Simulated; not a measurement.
# NaZn4As3, r2SCAN with spin-orbit coupling: a self-consistent calculation at fixed positions

Program: an electronic-structure code (development build), plane waves with its own PAW datasets. The cell matches entry 4326072 of the Crystallography Open Database, at 1.048 times its volume per atom.

## Input

Lengths are in Å, energies in eV and positions fractional. Keys for the starting density, mixing and convergence are left out.

```yaml
crystal:
  lattice:
    - [2.11752, 3.667645, 0.0]
    - [-2.11752, 3.667645, 0.0]
    - [0.0, -2.445097, 11.12577]
  atoms:
    - { symbol: Na, position: [0.5, 0.5, 0.5] }
    - { symbol: Zn, position: [0.09206, 0.09206, 0.27618] }
    - { symbol: Zn, position: [0.90794, 0.90794, 0.72382] }
    - { symbol: Zn, position: [0.3006, 0.3006, 0.9018] }
    - { symbol: Zn, position: [0.6994, 0.6994, 0.0982] }
    - { symbol: As, position: [0.22599, 0.22599, 0.67797] }
    - { symbol: As, position: [0.77401, 0.77401, 0.32203] }
    - { symbol: As, position: [0.0, 0.0, 0.0] }
kpoints:
  mp_grid: { grid: [5, 5, 2], shift: [0.0, 0.0, 0.0] }
magnetization:
  noncollinear: true
  spin_orbit: true
scf:
  occupations: { method: gaussian, width: 0.0438 }
hamiltonian:
  pseudopotentials: { kind: paw_fr }
  xc: r2scan
basis:
  ecutwfc: 500
```

## Result

- Free energy: -29369.6481 eV per cell, -3671.2060 eV per atom (its zero depends on the PAW datasets)
- Energy extrapolated to zero smearing: -29369.6481 eV per cell
- Valence electrons: 102
- k-points at the start of the run: 18
- Spin: spinor wavefunctions, with every site's spin moment under 0.01 μB

Electrons near each atom are the smooth valence density's integral over a sphere (radii in Å: Na 1.40, Zn 1.40, As 1.40). The spheres may overlap, only waves up to 11 Å⁻¹ are summed, and the values aren't ionic charges.

| Atom | Electrons |
|---|---|
| Na 1 | 8.17 |
| Zn 2 | 11.22 |
| Zn 3 | 11.22 |
| Zn 4 | 11.12 |
| Zn 5 | 11.12 |
| As 6 | 14.24 |
| As 7 | 14.24 |
| As 8 | 14.15 |

Long-wave Fourier components of the smooth valence density, as its integral over the cell times exp(-iG·r), in electrons:

| h k l | d, Å | Re | Im |
|---|---|---|---|
| 0 0 1 | 11.126 | 8.23 | 0.00 |
| 0 0 2 | 5.563 | -8.31 | 0.00 |
| 0 0 3 | 3.709 | 30.4 | 0.00 |
| 1 1 -1 | 3.646 | 17.3 | 0.00 |
| 0 1 0 | 3.646 | 17.3 | 0.00 |
| 1 0 0 | 3.646 | 17.3 | 0.00 |
| 1 1 0 | 3.582 | -10.5 | 0.00 |
| 0 1 -1 | 3.582 | -10.5 | 0.00 |
| 1 0 -1 | 3.582 | -10.5 | 0.00 |
| 0 1 1 | 3.358 | 28.8 | 0.00 |
| 1 1 -2 | 3.358 | 28.8 | 0.00 |
| 1 0 1 | 3.358 | 28.8 | 0.00 |
| 1 1 1 | 3.214 | -16.1 | 0.00 |
| 0 1 -2 | 3.214 | -16.1 | 0.00 |

This state isn't known to be the ground state.
